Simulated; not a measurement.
# Hg2I4, r2SCAN: a self-consistent calculation at fixed positions

Program: an electronic-structure code (development build), plane waves with its own PAW datasets. The cell matches entry 1010643 of the Crystallography Open Database, at 1.030 times its volume per atom.

## Input

Lengths are in Å, energies in eV and positions fractional. Keys for the starting density, mixing and convergence are left out.

```yaml
crystal:
  lattice:
    - [4.400725, 0.0, 0.0]
    - [0.0, 4.400725, 0.0]
    - [0.0, 0.0, 12.484039]
  atoms:
    - { symbol: Hg, position: [0.0, 0.0, 0.0] }
    - { symbol: Hg, position: [0.5, 0.5, 0.5] }
    - { symbol: I, position: [0.0, 0.5, 0.136] }
    - { symbol: I, position: [0.0, 0.5, 0.636] }
    - { symbol: I, position: [0.5, 0.0, 0.364] }
    - { symbol: I, position: [0.5, 0.0, 0.864] }
kpoints:
  mp_grid: { grid: [4, 4, 2], shift: [0.5, 0.5, 0.5] }
magnetization:
  spin_polarized: false
scf:
  occupations: { method: gaussian, width: 0.0402 }
  lower_state_search: "off"
hamiltonian:
  pseudopotentials: { kind: paw }
  xc: r2scan
basis:
  ecutwfc: 500
```

## Result

- Free energy: -57769.8622 eV per cell, -9628.3104 eV per atom (its zero depends on the PAW datasets)
- Energy extrapolated to zero smearing: -57769.8622 eV per cell
- Valence electrons: 108
- k-points at the start of the run: 3
- Spin: not polarised

Electrons near each atom are the smooth valence density's integral over a sphere (radii in Å: Hg 1.40, I 1.40). The spheres may overlap, only waves up to 11 Å⁻¹ are summed, and the values aren't ionic charges.

| Atom | Electrons |
|---|---|
| Hg 1 | 18.58 |
| Hg 2 | 18.58 |
| I 3 | 15.09 |
| I 4 | 15.09 |
| I 5 | 15.09 |
| I 6 | 15.09 |

Long-wave Fourier components of the smooth valence density, as its integral over the cell times exp(-iG·r), in electrons:

| h k l | d, Å | Re | Im |
|---|---|---|---|
| 0 0 2 | 6.242 | 27.1 | 0.00 |
| 0 1 1 | 4.150 | 30.5 | 0.00 |
| 0 1 -1 | 4.150 | 30.5 | 0.00 |
| 1 0 1 | 4.150 | 30.5 | 0.00 |
| 1 0 -1 | 4.150 | 30.5 | 0.00 |
| 0 1 2 | 3.597 | 0.00 | 46.0 |
| 0 1 -2 | 3.597 | 0.00 | -46.0 |
| 1 0 2 | 3.597 | 0.00 | -46.0 |
| 1 0 -2 | 3.597 | 0.00 | 46.0 |
| 0 0 4 | 3.121 | -14.5 | 0.00 |
| 1 1 0 | 3.112 | -15.8 | 0.00 |
| 1 -1 0 | 3.112 | -15.8 | 0.00 |
| 0 1 3 | 3.024 | 25.3 | 0.00 |
| 0 1 -3 | 3.024 | 25.3 | 0.00 |

This state isn't known to be the ground state.
